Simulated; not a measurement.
# Ce4Ni4Sn4, r2SCAN: a self-consistent calculation at fixed positions

Program: an electronic-structure code (development build), plane waves with its own PAW datasets. The cell matches entry 1527509 of the Crystallography Open Database, at 1.038 times its volume per atom.

## Input

Lengths are in Å, energies in eV and positions fractional. Keys for the starting density, mixing and convergence are left out.

```yaml
crystal:
  lattice:
    - [7.63580824, 0.0, 0.0]
    - [0.0, 7.7117411, 0.0]
    - [0.0, 0.0, 4.65812651]
  atoms:
    - { symbol: Ce, position: [0.48165, 0.19701, 0.75] }
    - { symbol: Ce, position: [0.51835, 0.80299, 0.25] }
    - { symbol: Ce, position: [0.01835, 0.69701, 0.25] }
    - { symbol: Ce, position: [0.98165, 0.30299, 0.75] }
    - { symbol: Ni, position: [0.6892, 0.5821, 0.7479] }
    - { symbol: Ni, position: [0.3108, 0.4179, 0.2479] }
    - { symbol: Ni, position: [0.8108, 0.0821, 0.2479] }
    - { symbol: Ni, position: [0.1892, 0.9179, 0.7479] }
    - { symbol: Sn, position: [0.81428, 0.90024, 0.7567] }
    - { symbol: Sn, position: [0.18572, 0.09976, 0.2567] }
    - { symbol: Sn, position: [0.68572, 0.40024, 0.2567] }
    - { symbol: Sn, position: [0.31428, 0.59976, 0.7567] }
kpoints:
  mp_grid: { grid: [3, 3, 4], shift: [0.0, 0.0, 0.0] }
magnetization:
  spin_polarized: false
scf:
  occupations: { method: fermi_dirac, width: 0.04 }
  lower_state_search: standard
hamiltonian:
  pseudopotentials: { kind: paw }
  xc: r2scan
basis:
  ecutwfc: 500
```

## Result

- Free energy: -73900.9976 eV per cell, -6158.4165 eV per atom (its zero depends on the PAW datasets)
- Energy extrapolated to zero smearing: -73900.9632 eV per cell
- Valence electrons: 176
- k-points at the start of the run: 12
- Spin: not polarised

Electrons near each atom are the smooth valence density's integral over a sphere (radii in Å: Ce 1.40, Ni 1.38, Sn 1.40). The spheres may overlap, only waves up to 11 Å⁻¹ are summed, and the values aren't ionic charges.

| Atom | Electrons |
|---|---|
| Ce 1 | 9.27 |
| Ce 2 | 9.27 |
| Ce 3 | 9.27 |
| Ce 4 | 9.27 |
| Ni 5 | 17.50 |
| Ni 6 | 17.50 |
| Ni 7 | 17.50 |
| Ni 8 | 17.50 |
| Sn 9 | 12.44 |
| Sn 10 | 12.44 |
| Sn 11 | 12.44 |
| Sn 12 | 12.44 |

Long-wave Fourier components of the smooth valence density, as the integral over the cell of the density times exp(-iG·r), in electrons:

| h k l | d, Å | Re | Im |
|---|---|---|---|
| 1 1 0 | 5.426 | 25.0 | 0.00 |
| 1 -1 0 | 5.426 | 25.0 | 0.00 |
| 0 1 1 | 3.987 | -28.7 | 0.60 |
| 0 1 -1 | 3.987 | 28.7 | 0.60 |
| 0 2 0 | 3.856 | 23.1 | 0.00 |
| 2 0 0 | 3.818 | -46.1 | 0.00 |
| 1 1 1 | 3.534 | 20.5 | 1.80 |
| 1 1 -1 | 3.534 | -20.5 | 1.80 |
| 1 -1 1 | 3.534 | 20.5 | 1.80 |
| 1 -1 -1 | 3.534 | -20.5 | 1.80 |
| 1 2 0 | 3.442 | 12.7 | 0.00 |
| 1 -2 0 | 3.442 | -12.7 | 0.00 |
| 2 1 0 | 3.421 | 9.11 | 0.00 |
| 2 -1 0 | 3.421 | -9.11 | 0.00 |

This state isn't known to be the ground state. Spin polarisation was switched off, and a magnetic state may lie much lower.
